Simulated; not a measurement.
# TlSr, r2SCAN: a self-consistent calculation at fixed positions

Program: an electronic-structure code (development build), plane waves with its own PAW datasets. The cell is a known structure type with other elements put in, then strained and with its atoms displaced. It was generated, and needn't be a real material.

## Input

Lengths are in Å, energies in eV and positions fractional. Keys for the starting density, mixing and convergence are left out.

```yaml
crystal:
  lattice:
    - [-0.000599, 4.398488, 0.000213]
    - [4.399648, -0.000599, -0.00121]
    - [2.200505, 2.198772, -3.567185]
  atoms:
    - { symbol: Tl, position: [0.040326, 0.013044, 0.994248] }
    - { symbol: Sr, position: [0.466991, 0.479361, 0.971319] }
kpoints:
  mp_grid: { grid: [5, 5, 5], shift: [0.0, 0.0, 0.0] }
magnetization:
  spin_polarized: false
scf:
  occupations: { method: fermi_dirac, width: 0.02 }
  lower_state_search: "off"
hamiltonian:
  pseudopotentials: { kind: paw }
  xc: r2scan
basis:
  ecutwfc: 500
```

## Result

- Free energy: -15013.2362 eV per cell, -7506.6181 eV per atom (its zero depends on the PAW datasets)
- Energy extrapolated to zero smearing: -15013.2347 eV per cell
- Valence electrons: 23
- k-points at the start of the run: 63
- Spin: not polarised

Electrons near each atom are the smooth valence density's integral over a sphere (radii in Å: Tl 1.40, Sr 1.40). The spheres may overlap, only waves up to 11 Å⁻¹ are summed, and the values aren't ionic charges.

| Atom | Electrons |
|---|---|
| Tl 1 | 11.43 |
| Sr 2 | 8.11 |

Long-wave Fourier components of the smooth valence density, as its integral over the cell times exp(-iG·r), in electrons:

| h k l | d, Å | Re | Im |
|---|---|---|---|
| 0 1 1 | 3.746 | 3.00 | -2.16 |
| 1 0 0 | 3.744 | 2.57 | -3.34 |
| 1 0 1 | 3.744 | 2.95 | -4.03 |
| 0 1 0 | 3.744 | 2.75 | -1.46 |
| 0 0 1 | 3.567 | 13.5 | 1.27 |
| 1 -1 0 | 3.111 | 11.7 | -0.87 |
| 1 1 1 | 3.110 | 10.9 | 0.15 |
| 1 -1 -1 | 2.345 | 8.14 | -1.37 |
| 1 1 2 | 2.345 | 7.34 | 0.79 |
| 1 -1 1 | 2.344 | 8.10 | 0.17 |
| 1 1 0 | 2.344 | 7.81 | -0.59 |
| 0 2 1 | 2.200 | 7.10 | 0.65 |
| 2 0 1 | 2.199 | 6.41 | -0.42 |
| 0 1 2 | 2.092 | 1.79 | -1.30 |

This state isn't known to be the ground state.
